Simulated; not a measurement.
# Ag2Cd4Ga2S8, a composed functional: a self-consistent calculation at fixed positions

Program: an electronic-structure code (development build), plane waves with its own PAW datasets. The cell is strained, with displaced atoms. It was generated, and needn't be a real material.

## Input

Lengths are in Å, energies in eV and positions fractional. Keys for the starting density, mixing and convergence are left out.

```yaml
crystal:
  lattice:
    - [7.970314, -0.01204, 0.057481]
    - [-0.010265, 7.075016, -0.099583]
    - [0.046619, -0.094732, 6.579734]
  atoms:
    - { symbol: Ag, position: [0.983452, 0.346821, 0.521319] }
    - { symbol: Ag, position: [0.506469, 0.666305, 0.000975] }
    - { symbol: Cd, position: [0.247806, 0.826678, 0.51398] }
    - { symbol: Cd, position: [0.242547, 0.170392, 0.018203] }
    - { symbol: Cd, position: [0.751877, 0.813836, 0.504113] }
    - { symbol: Cd, position: [0.757701, 0.178661, 0.001865] }
    - { symbol: Ga, position: [0.502599, 0.326067, 0.519939] }
    - { symbol: Ga, position: [0.000811, 0.683271, 0.014912] }
    - { symbol: S, position: [0.279122, 0.165197, 0.399958] }
    - { symbol: S, position: [0.224696, 0.823737, 0.893338] }
    - { symbol: S, position: [0.739583, 0.150766, 0.408198] }
    - { symbol: S, position: [0.750156, 0.832327, 0.896305] }
    - { symbol: S, position: [0.997884, 0.67801, 0.362309] }
    - { symbol: S, position: [0.499339, 0.315425, 0.872767] }
    - { symbol: S, position: [0.51668, 0.642542, 0.396602] }
    - { symbol: S, position: [0.998496, 0.35287, 0.899199] }
kpoints:
  mp_grid: { grid: [3, 3, 3], shift: [0.5, 0.5, 0.5] }
magnetization:
  spin_polarized: false
scf:
  occupations: { method: fermi_dirac }
  lower_state_search: "off"
hamiltonian:
  pseudopotentials: { kind: paw }
  xc: { exchange: b88, correlation: pbe }
basis:
  ecutwfc: 420
```

## Result

- Free energy: -63148.4304 eV per cell, -3946.7769 eV per atom (its zero depends on the PAW datasets)
- Energy extrapolated to zero smearing: -63148.4304 eV per cell
- Valence electrons: 192
- k-points at the start of the run: 14
- Spin: not polarised

Electrons near each atom are the smooth valence density's integral over a sphere (radii in Å: Ag 1.40, Cd 1.40, Ga 1.40, S 1.32). The spheres may overlap, only waves up to 11 Å⁻¹ are summed, and the values aren't ionic charges.

| Atom | Electrons |
|---|---|
| Ag 1 | 18.05 |
| Ag 2 | 18.09 |
| Cd 3 | 18.77 |
| Cd 4 | 18.78 |
| Cd 5 | 18.96 |
| Cd 6 | 18.83 |
| Ga 7 | 12.17 |
| Ga 8 | 12.21 |
| S 9 | 5.38 |
| S 10 | 5.44 |
| S 11 | 5.38 |
| S 12 | 5.41 |
| S 13 | 5.49 |
| S 14 | 5.43 |
| S 15 | 5.41 |
| S 16 | 5.44 |

Long-wave Fourier components of the smooth valence density, as the integral over the cell of the density times exp(-iG·r), in electrons:

| h k l | d, Å | Re | Im |
|---|---|---|---|
| 1 0 0 | 7.970 | 1.70 | 3.56 |
| 0 1 0 | 7.073 | 3.14 | 1.84 |
| 0 0 1 | 6.577 | 0.07 | 2.52 |
| 1 -1 0 | 5.297 | -0.25 | 2.71 |
| 1 1 0 | 5.283 | 0.37 | -8.92 |
| 1 0 1 | 5.109 | -7.22 | -2.10 |
| 1 0 -1 | 5.038 | -5.71 | -1.27 |
| 0 1 -1 | 4.886 | 0.38 | -10.9 |
| 0 1 1 | 4.750 | 3.44 | -13.7 |
| 1 -1 1 | 4.189 | 5.44 | 0.39 |
| 1 1 -1 | 4.143 | 5.08 | -4.02 |
| 1 1 1 | 4.095 | 7.22 | 1.69 |
| 1 -1 -1 | 4.065 | 8.93 | 6.62 |
| 2 0 0 | 3.985 | -12.2 | 0.50 |

This state isn't known to be the ground state.
